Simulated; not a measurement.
# HGeYbPd, PBE: a self-consistent calculation at fixed positions

Program: an electronic-structure code (development build), plane waves with its own PAW datasets. The cell is a known structure type with other elements put in, at an estimated volume. It was generated, and needn't be a real material.

## Input

Lengths are in Å, energies in eV and positions fractional. Keys for the starting density, mixing and convergence are left out.

```yaml
crystal:
  lattice:
    - [1.97996757, 3.42940368, 0.0]
    - [-1.97996757, 3.42940368, 0.0]
    - [0.0, 0.0, 4.67781493]
  atoms:
    - { symbol: H, position: [0.6667, 0.6666, 0.9067] }
    - { symbol: Ge, position: [0.3333, 0.3334, 0.4352] }
    - { symbol: Yb, position: [0.0, 0.0, 0.0], spin: 1.0 }
    - { symbol: Pd, position: [0.6667, 0.6666, 0.5567], spin: 1.0 }
kpoints:
  mp_grid: { grid: [5, 5, 4], shift: [0.0, 0.0, 0.0] }
magnetization:
  spin_polarized: true
scf:
  occupations: { method: fermi_dirac, width: 0.0137 }
hamiltonian:
  pseudopotentials: { kind: paw }
  xc: pbe
basis:
  ecutwfc: 420
```

## Result

- Free energy: -25080.6052 eV per cell, -6270.1513 eV per atom (its zero depends on the PAW datasets)
- Energy extrapolated to zero smearing: -25080.6042 eV per cell
- Valence electrons: 57
- k-points at the start of the run: 33
- Spin: collinear, with every site's spin moment under 0.01 μB

Electrons near each atom are the smooth valence density's integral over a sphere (radii in Å: H 0.66, Ge 1.40, Yb 1.40, Pd 1.40). The spheres may overlap, only waves up to 11 Å⁻¹ are summed, and the values aren't ionic charges.

| Atom | Electrons |
|---|---|
| H 1 | 0.71 |
| Ge 2 | 13.33 |
| Yb 3 | 22.06 |
| Pd 4 | 17.71 |

Long-wave Fourier components of the smooth valence density, as its integral over the cell times exp(-iG·r), in electrons:

| h k l | d, Å | Re | Im |
|---|---|---|---|
| 0 0 1 | 4.678 | -4.05 | 0.97 |
| 0 1 0 | 3.429 | 5.70 | 2.74 |
| 1 0 0 | 3.429 | 5.72 | 2.74 |
| 1 1 0 | 3.429 | 5.72 | -2.74 |
| 0 1 1 | 2.766 | 17.9 | -1.24 |
| 0 1 -1 | 2.766 | 31.4 | -0.77 |
| 1 0 1 | 2.766 | 17.9 | -1.24 |
| 1 0 -1 | 2.766 | 31.4 | -0.77 |
| 1 1 1 | 2.766 | 31.4 | 0.77 |
| 1 1 -1 | 2.766 | 17.9 | 1.24 |
| 0 0 2 | 2.339 | 26.4 | 0.53 |
| 1 -1 0 | 1.980 | 26.6 | 0.00 |
| 1 2 0 | 1.980 | 26.6 | 0.00 |
| 2 1 0 | 1.980 | 26.6 | 0.00 |

This state isn't known to be the ground state.
